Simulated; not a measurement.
# V6H2, a composed functional: a self-consistent calculation at fixed positions

Program: an electronic-structure code (development build), plane waves with its own PAW datasets. The cell is a known structure type with other elements put in, at an estimated volume. It was generated, and needn't be a real material.

## Input

Lengths are in Å, energies in eV and positions fractional. Keys for the starting density, mixing and convergence are left out.

```yaml
crystal:
  lattice:
    - [4.464085, 0.0, 0.0]
    - [0.0, 4.464085, 0.0]
    - [0.0, 0.0, 4.464085]
  atoms:
    - { symbol: V, position: [0.25, 0.0, 0.5] }
    - { symbol: V, position: [0.5, 0.75, 0.0] }
    - { symbol: V, position: [0.75, 0.0, 0.5] }
    - { symbol: V, position: [0.5, 0.25, 0.0] }
    - { symbol: V, position: [0.0, 0.5, 0.75] }
    - { symbol: V, position: [0.0, 0.5, 0.25] }
    - { symbol: H, position: [0.0, 0.0, 0.0] }
    - { symbol: H, position: [0.5, 0.5, 0.5] }
kpoints:
  mp_grid: { grid: [2, 2, 2], shift: [0, 0, 0] }
magnetization:
  spin_polarized: false
scf:
  occupations: { method: gaussian, width: 0.017 }
hamiltonian:
  pseudopotentials: { kind: paw }
  xc:
    exchange: pbe
    correlation: pbe
    exx: { coeff: 0.142, omega: 0.135 }
basis:
  ecutwfc: 420
```

## Result

The hybrid ran on the mesh above. Its free energy and density were then corrected to a 4×4×4 mesh, by adding the change that a PBE run showed between the two meshes.

- Free energy: -17495.3457 eV per cell, -2186.9182 eV per atom (its zero depends on the PAW datasets)
- Valence electrons: 80
- k-points at the start of the run: 4
- Spin: not polarised

Electrons near each atom are the smooth valence density's integral over a sphere (radii in Å: V 1.40, H 0.66). The spheres may overlap, only waves up to 11 Å⁻¹ are summed, and the values aren't ionic charges.

| Atom | Electrons |
|---|---|
| V 1 | 12.72 |
| V 2 | 12.72 |
| V 3 | 12.72 |
| V 4 | 12.72 |
| V 5 | 12.72 |
| V 6 | 12.72 |
| H 7 | 0.50 |
| H 8 | 0.50 |

Long-wave Fourier components of the smooth valence density, as its integral over the cell times exp(-iG·r), in electrons:

| h k l | d, Å | Re | Im |
|---|---|---|---|
| 0 1 1 | 3.157 | -16.1 | 0.00 |
| 0 1 -1 | 3.157 | -16.1 | 0.00 |
| 1 0 1 | 3.157 | -16.1 | 0.00 |
| 1 0 -1 | 3.157 | -16.1 | 0.00 |
| 1 1 0 | 3.157 | -16.1 | 0.00 |
| 1 -1 0 | 3.157 | -16.1 | 0.00 |
| 0 0 2 | 2.232 | 14.0 | 0.00 |
| 0 2 0 | 2.232 | 14.0 | 0.00 |
| 2 0 0 | 2.232 | 14.0 | 0.00 |
| 0 1 2 | 1.996 | 22.5 | 0.00 |
| 0 1 -2 | 1.996 | 22.5 | 0.00 |
| 0 2 1 | 1.996 | -22.5 | 0.00 |
| 0 2 -1 | 1.996 | -22.5 | 0.00 |
| 1 0 2 | 1.996 | -22.5 | 0.00 |

This state isn't known to be the ground state.
